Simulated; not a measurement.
# Pr2O2I2, RPBE with spin-orbit coupling: a self-consistent calculation at fixed positions

Program: an electronic-structure code (development build), plane waves with its own PAW datasets. The cell is a known structure type with other elements put in, at an estimated volume. It was generated, and needn't be a real material.

## Input

Lengths are in Å, energies in eV and positions fractional. Keys for the starting density, mixing and convergence are left out.

```yaml
crystal:
  lattice:
    - [4.095251, 0.0, 0.0]
    - [0.0, 4.095251, 0.0]
    - [0.0, 0.0, 8.36479]
  atoms:
    - { symbol: Pr, position: [0.0, 0.5, 0.145], spin: 2, spin_axis: [0.0, 0.0, 1.0] }
    - { symbol: Pr, position: [0.5, 0.0, 0.855], spin: 2, spin_axis: [0.0, 0.0, 1.0] }
    - { symbol: O, position: [0.0, 0.0, 0.0] }
    - { symbol: O, position: [0.5, 0.5, 0.0] }
    - { symbol: I, position: [0.0, 0.5, 0.66] }
    - { symbol: I, position: [0.5, 0.0, 0.34] }
kpoints:
  mp_grid: { grid: [5, 5, 2], shift: [0.5, 0.5, 0.0] }
magnetization:
  noncollinear: true
  spin_orbit: true
scf:
  occupations: { method: fermi_dirac }
hamiltonian:
  pseudopotentials: { kind: paw_fr }
  xc: rpbe
basis:
  ecutwfc: 420
```

## Result

- Free energy: -30101.1517 eV per cell, -5016.8586 eV per atom (its zero depends on the PAW datasets)
- Energy extrapolated to zero smearing: -30101.0123 eV per cell
- Valence electrons: 72
- k-points at the start of the run: 12
- Spin: spinor wavefunctions
- Total spin moment of the cell: about (0.0, 0.0, 3.9) μB

Electrons near each atom are the smooth valence density's integral over a sphere (radii in Å: Pr 1.40, O 0.95, I 1.40). The spheres may overlap, only waves up to 11 Å⁻¹ are summed, and the values aren't ionic charges. The spin moments are the program's own, under a smooth weight round each atom that overlaps its neighbours', so an atom can show some of a neighbour's spin and they needn't add up to the total.

| Atom | Electrons | Spin moment (x, y, z), μB |
|---|---|---|
| Pr 1 | 10.46 | 0.00, 0.00, 1.80 |
| Pr 2 | 10.46 | 0.00, 0.00, 1.80 |
| O 3 | 5.69 | 0.00, 0.00, 0.01 |
| O 4 | 5.69 | 0.00, 0.00, 0.01 |
| I 5 | 15.20 | 0.00, 0.00, -0.01 |
| I 6 | 15.20 | 0.00, 0.00, -0.01 |

Long-wave Fourier components of the smooth valence density, as its integral over the cell times exp(-iG·r), in electrons:

| h k l | d, Å | Re | Im |
|---|---|---|---|
| 0 0 1 | 8.365 | 8.77 | 0.00 |
| 0 0 2 | 4.182 | -4.29 | 0.00 |
| 0 1 1 | 3.678 | 0.00 | -8.71 |
| 0 1 -1 | 3.678 | 0.00 | 8.71 |
| 1 0 1 | 3.678 | 0.00 | 8.71 |
| 1 0 -1 | 3.678 | 0.00 | -8.71 |
| 0 1 2 | 2.926 | 0.00 | 28.6 |
| 0 1 -2 | 2.926 | 0.00 | -28.6 |
| 1 0 2 | 2.926 | 0.00 | -28.6 |
| 1 0 -2 | 2.926 | 0.00 | 28.6 |
| 1 1 0 | 2.896 | -21.4 | 0.00 |
| 1 -1 0 | 2.896 | -21.4 | 0.00 |
| 0 0 3 | 2.788 | 18.0 | 0.00 |
| 1 1 1 | 2.736 | 12.4 | 0.00 |

This state isn't known to be the ground state. An open f shell has many self-consistent states, and a run often ends in a higher one.
